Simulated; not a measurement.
# Sc8Ge8Au8, r2SCAN: a self-consistent calculation at fixed positions

Program: an electronic-structure code (development build), plane waves with its own PAW datasets. The cell is strained, with displaced atoms. It was generated, and needn't be a real material.

## Input

Lengths are in Å, energies in eV and positions fractional. Keys for the starting density, mixing and convergence are left out.

```yaml
crystal:
  lattice:
    - [2.078827, 3.96231, -7.036558]
    - [-4.085118, 7.328851, -0.301874]
    - [2.312824, 3.543518, 6.881943]
  atoms:
    - { symbol: Sc, position: [0.499449, 0.016288, 0.487454] }
    - { symbol: Sc, position: [0.461658, 0.527503, 0.487113] }
    - { symbol: Sc, position: [0.994264, 0.004445, 0.975214] }
    - { symbol: Sc, position: [0.978763, 0.497771, 0.990294] }
    - { symbol: Sc, position: [0.25996, 0.981238, 0.766574] }
    - { symbol: Sc, position: [0.229198, 0.502105, 0.732597] }
    - { symbol: Sc, position: [0.76935, 0.977766, 0.241003] }
    - { symbol: Sc, position: [0.747128, 0.483487, 0.215207] }
    - { symbol: Ge, position: [0.032995, 0.171194, 0.321102] }
    - { symbol: Ge, position: [0.032359, 0.66839, 0.322894] }
    - { symbol: Ge, position: [0.485195, 0.172347, 0.807369] }
    - { symbol: Ge, position: [0.505587, 0.659604, 0.813632] }
    - { symbol: Ge, position: [0.447462, 0.311492, 0.23818] }
    - { symbol: Ge, position: [0.409902, 0.835355, 0.243997] }
    - { symbol: Ge, position: [0.948108, 0.334173, 0.749474] }
    - { symbol: Ge, position: [0.939304, 0.829746, 0.742123] }
    - { symbol: Au, position: [0.324474, 0.173457, 0.018597] }
    - { symbol: Au, position: [0.304252, 0.640453, 0.997008] }
    - { symbol: Au, position: [0.82048, 0.17677, 0.505347] }
    - { symbol: Au, position: [0.797192, 0.710278, 0.468418] }
    - { symbol: Au, position: [0.177529, 0.371607, 0.385543] }
    - { symbol: Au, position: [0.253886, 0.828493, 0.448156] }
    - { symbol: Au, position: [0.722868, 0.338305, 0.912475] }
    - { symbol: Au, position: [0.715744, 0.853183, 0.913523] }
kpoints:
  mp_grid: { grid: [3, 3, 3], shift: [0.0, 0.0, 0.0] }
magnetization:
  spin_polarized: false
scf:
  occupations: { method: tetrahedron }
  lower_state_search: "off"
hamiltonian:
  pseudopotentials: { kind: paw }
  xc: r2scan
basis:
  ecutwfc: 500
```

## Result

- Free energy: -156870.0631 eV per cell, -6536.2526 eV per atom (its zero depends on the PAW datasets)
- Valence electrons: 352
- k-points at the start of the run: 14
- Spin: not polarised

Electrons near each atom are the smooth valence density's integral over a sphere (radii in Å: Sc 1.40, Ge 1.40, Au 1.40). The spheres may overlap, only waves up to 11 Å⁻¹ are summed, and the values aren't ionic charges.

| Atom | Electrons |
|---|---|
| Sc 1 | 9.56 |
| Sc 2 | 9.68 |
| Sc 3 | 9.57 |
| Sc 4 | 9.66 |
| Sc 5 | 9.54 |
| Sc 6 | 9.69 |
| Sc 7 | 9.69 |
| Sc 8 | 9.60 |
| Ge 9 | 13.34 |
| Ge 10 | 13.58 |
| Ge 11 | 13.27 |
| Ge 12 | 13.42 |
| Ge 13 | 13.36 |
| Ge 14 | 13.24 |
| Ge 15 | 13.16 |
| Ge 16 | 13.29 |
| Au 17 | 18.22 |
| Au 18 | 18.16 |
| Au 19 | 18.07 |
| Au 20 | 18.14 |
| Au 21 | 18.33 |
| Au 22 | 18.32 |
| Au 23 | 18.16 |
| Au 24 | 18.11 |

Long-wave Fourier components of the smooth valence density, as the integral over the cell of the density times exp(-iG·r), in electrons:

| h k l | d, Å | Re | Im |
|---|---|---|---|
| 0 1 0 | 7.217 | -1.72 | 1.67 |
| 1 0 -1 | 6.946 | -3.10 | 5.78 |
| 1 1 0 | 6.707 | -2.33 | 4.25 |
| 0 0 1 | 6.595 | 1.95 | -1.96 |
| 1 0 0 | 6.591 | 1.89 | -7.16 |
| 0 1 1 | 6.371 | -6.77 | -6.51 |
| 1 1 -1 | 5.164 | -2.75 | -6.64 |
| 1 -1 -1 | 4.859 | 6.41 | -10.4 |
| 1 1 1 | 4.346 | -1.36 | 10.1 |
| 0 1 -1 | 4.091 | -2.03 | -12.0 |
| 1 2 0 | 4.088 | -12.7 | 3.16 |
| 2 1 -1 | 4.040 | 12.3 | -7.90 |
| 1 -1 0 | 4.010 | -7.24 | 10.5 |
| 1 0 -2 | 3.940 | -0.04 | -2.71 |

This state isn't known to be the ground state.
